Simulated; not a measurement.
# La2Co2AlC, PBE: a self-consistent calculation at fixed positions

Program: an electronic-structure code (development build), plane waves with its own PAW datasets. The cell is strained, with displaced atoms. It was generated, and needn't be a real material.

## Input

Lengths are in Å, energies in eV and positions fractional. Keys for the starting density, mixing and convergence are left out.

```yaml
crystal:
  lattice:
    - [-2.144098, 2.886617, 4.408099]
    - [4.161417, 0.063503, -0.101072]
    - [2.236924, 3.055709, -4.479135]
  atoms:
    - { symbol: La, position: [0.195225, 0.706248, 0.807484] }
    - { symbol: La, position: [0.822943, 0.313458, 0.184425] }
    - { symbol: Co, position: [0.293575, 0.994473, 0.294858] }
    - { symbol: Co, position: [0.702753, 0.989609, 0.713172] }
    - { symbol: Al, position: [0.495691, 0.499899, 0.491479] }
    - { symbol: C, position: [0.998759, 0.015023, 0.00174] }
kpoints:
  mp_grid: { grid: [4, 5, 4], shift: [0.5, 0.5, 0.5] }
magnetization:
  spin_polarized: false
scf:
  occupations: { method: fermi_dirac }
  lower_state_search: "off"
hamiltonian:
  pseudopotentials: { kind: paw }
  xc: pbe
basis:
  ecutwfc: 420
```

## Result

- Free energy: -23542.8587 eV per cell, -3923.8098 eV per atom (its zero depends on the PAW datasets)
- Energy extrapolated to zero smearing: -23542.7888 eV per cell
- Valence electrons: 63
- k-points at the start of the run: 40
- Spin: not polarised

Electrons near each atom are the smooth valence density's integral over a sphere (radii in Å: La 1.40, Co 1.39, Al 1.40, C 1.06). The spheres may overlap, only waves up to 11 Å⁻¹ are summed, and the values aren't ionic charges.

| Atom | Electrons |
|---|---|
| La 1 | 8.33 |
| La 2 | 8.36 |
| Co 3 | 17.37 |
| Co 4 | 17.34 |
| Al 5 | 2.39 |
| C 6 | 4.09 |

Long-wave Fourier components of the smooth valence density, as its integral over the cell times exp(-iG·r), in electrons:

| h k l | d, Å | Re | Im |
|---|---|---|---|
| 0 0 1 | 4.972 | -0.55 | 0.20 |
| 1 0 0 | 4.867 | -1.24 | -0.44 |
| 1 0 -1 | 4.388 | 24.8 | 1.89 |
| 1 -1 -1 | 3.829 | 24.9 | 0.09 |
| 0 1 0 | 3.687 | 25.9 | 1.35 |
| 0 1 1 | 3.454 | -13.7 | -0.05 |
| 1 -1 0 | 3.358 | -13.3 | 0.52 |
| 1 0 1 | 2.970 | -10.8 | 0.09 |
| 1 -1 -2 | 2.788 | 1.42 | -0.05 |
| 2 -1 -1 | 2.702 | -0.26 | -0.07 |
| 1 0 -2 | 2.648 | -9.29 | 0.37 |
| 1 1 0 | 2.646 | 0.02 | -1.14 |
| 0 1 -1 | 2.634 | 1.38 | -1.00 |
| 2 0 -1 | 2.601 | -11.0 | 0.48 |

This state isn't known to be the ground state.
